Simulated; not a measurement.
# Ge2Hf2Cl8, r2SCAN: a self-consistent calculation at fixed positions

Program: an electronic-structure code (development build), plane waves with its own PAW datasets. The cell is a known structure type with other elements put in, at an estimated volume. It was generated, and needn't be a real material.

## Input

Lengths are in Å, energies in eV and positions fractional. Keys for the starting density, mixing and convergence are left out.

```yaml
crystal:
  lattice:
    - [0.0, 6.171932, 0.0]
    - [6.171932, 0.0, 0.0]
    - [3.085966, 3.085966, -6.662564]
  atoms:
    - { symbol: Ge, position: [0.0, 0.0, 0.0] }
    - { symbol: Ge, position: [0.75, 0.25, 0.5] }
    - { symbol: Hf, position: [0.5, 0.5, 0.0] }
    - { symbol: Hf, position: [0.25, 0.75, 0.5] }
    - { symbol: Cl, position: [0.257, 0.3509, 0.8338] }
    - { symbol: Cl, position: [0.1009, 0.1592, 0.3338] }
    - { symbol: Cl, position: [0.9092, 0.8153, 0.8338] }
    - { symbol: Cl, position: [0.5653, 0.507, 0.3338] }
    - { symbol: Cl, position: [0.493, 0.8991, 0.6662] }
    - { symbol: Cl, position: [0.6491, 0.0908, 0.1662] }
    - { symbol: Cl, position: [0.8408, 0.4347, 0.6662] }
    - { symbol: Cl, position: [0.1847, 0.743, 0.1662] }
kpoints:
  mp_grid: { grid: [3, 3, 3], shift: [0.0, 0.0, 0.0] }
magnetization:
  spin_polarized: false
scf:
  occupations: { method: fermi_dirac }
  lower_state_search: "off"
hamiltonian:
  pseudopotentials: { kind: paw }
  xc: r2scan
basis:
  ecutwfc: 500
```

## Result

- Free energy: -48746.1965 eV per cell, -4062.1830 eV per atom (its zero depends on the PAW datasets)
- Energy extrapolated to zero smearing: -48746.0237 eV per cell
- Valence electrons: 136
- k-points at the start of the run: 6
- Spin: not polarised

Electrons near each atom are the smooth valence density's integral over a sphere (radii in Å: Ge 1.40, Hf 1.40, Cl 1.28). The spheres may overlap, only waves up to 11 Å⁻¹ are summed, and the values aren't ionic charges.

| Atom | Electrons |
|---|---|
| Ge 1 | 13.19 |
| Ge 2 | 13.19 |
| Hf 3 | 23.77 |
| Hf 4 | 23.77 |
| Cl 5 | 6.34 |
| Cl 6 | 6.34 |
| Cl 7 | 6.34 |
| Cl 8 | 6.34 |
| Cl 9 | 6.34 |
| Cl 10 | 6.34 |
| Cl 11 | 6.34 |
| Cl 12 | 6.34 |

Long-wave Fourier components of the smooth valence density, as its integral over the cell times exp(-iG·r), in electrons:

| h k l | d, Å | Re | Im |
|---|---|---|---|
| 0 1 0 | 5.600 | -10.2 | 10.2 |
| 0 1 1 | 5.600 | -10.2 | -10.2 |
| 1 0 0 | 5.600 | -10.2 | -10.2 |
| 1 0 1 | 5.600 | -10.2 | 10.2 |
| 1 1 0 | 3.651 | 58.8 | 0.00 |
| 1 1 2 | 3.651 | 58.8 | 0.00 |
| 1 -1 1 | 3.651 | 58.8 | 0.00 |
| 1 -1 -1 | 3.651 | 58.8 | 0.00 |
| 0 1 2 | 3.605 | -3.79 | 3.79 |
| 0 1 -1 | 3.605 | -3.79 | -3.79 |
| 1 0 2 | 3.605 | -3.79 | -3.79 |
| 1 0 -1 | 3.605 | -3.79 | 3.79 |
| 0 0 2 | 3.331 | 41.6 | 0.00 |
| 0 2 1 | 3.086 | 32.3 | 0.00 |

This state isn't known to be the ground state.
